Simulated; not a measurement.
# Ni2B2, r2SCAN: a self-consistent calculation at fixed positions

Program: an electronic-structure code (development build), plane waves with its own PAW datasets. The cell is strained, with displaced atoms. It was generated, and needn't be a real material.

## Input

Lengths are in Å, energies in eV and positions fractional. Keys for the starting density, mixing and convergence are left out.

```yaml
crystal:
  lattice:
    - [2.958279, 0.004638, 0.001234]
    - [1.473275, -3.738213, -0.000697]
    - [-0.001252, -0.001054, -2.995863]
  atoms:
    - { symbol: Ni, position: [0.12789, 0.674895, 0.778508] }
    - { symbol: Ni, position: [0.796923, 0.291163, 0.236882] }
    - { symbol: B, position: [0.441208, 0.166844, 0.719779] }
    - { symbol: B, position: [0.568731, 0.913207, 0.226277] }
kpoints:
  mp_grid: { grid: [6, 5, 6], shift: [0.0, 0.5, 0.5] }
magnetization:
  spin_polarized: false
scf:
  occupations: { method: fermi_dirac }
  lower_state_search: "off"
hamiltonian:
  pseudopotentials: { kind: paw }
  xc: r2scan
basis:
  ecutwfc: 500
```

## Result

- Free energy: -12003.8622 eV per cell, -3000.9655 eV per atom (its zero depends on the PAW datasets)
- Energy extrapolated to zero smearing: -12003.8465 eV per cell
- Valence electrons: 42
- k-points at the start of the run: 90
- Spin: not polarised

Electrons near each atom are the smooth valence density's integral over a sphere (radii in Å: Ni 1.38, B 1.15). The spheres may overlap, only waves up to 11 Å⁻¹ are summed, and the values aren't ionic charges.

| Atom | Electrons |
|---|---|
| Ni 1 | 18.23 |
| Ni 2 | 18.56 |
| B 3 | 3.43 |
| B 4 | 3.32 |

Long-wave Fourier components of the smooth valence density, as the integral over the cell of the density times exp(-iG·r), in electrons:

| h k l | d, Å | Re | Im |
|---|---|---|---|
| 0 1 0 | 3.740 | -8.16 | -1.79 |
| 0 0 1 | 2.996 | 3.51 | -0.17 |
| 1 0 0 | 2.754 | 10.6 | 3.19 |
| 1 1 0 | 2.748 | 13.2 | 6.19 |
| 0 1 1 | 2.339 | -21.8 | -1.47 |
| 0 1 -1 | 2.337 | 19.4 | 3.79 |
| 1 0 -1 | 2.029 | -16.4 | -4.60 |
| 1 0 1 | 2.026 | 19.6 | 3.69 |
| 1 1 -1 | 2.026 | 17.1 | 6.78 |
| 1 1 1 | 2.025 | -14.4 | -4.25 |
| 1 -1 0 | 1.910 | -20.0 | -2.65 |
| 1 2 0 | 1.904 | -17.4 | -8.16 |
| 0 2 0 | 1.870 | -14.3 | -3.18 |
| 1 -1 -1 | 1.611 | -5.08 | -0.87 |

This state isn't known to be the ground state. Spin polarisation was switched off, and a magnetic state may lie much lower.
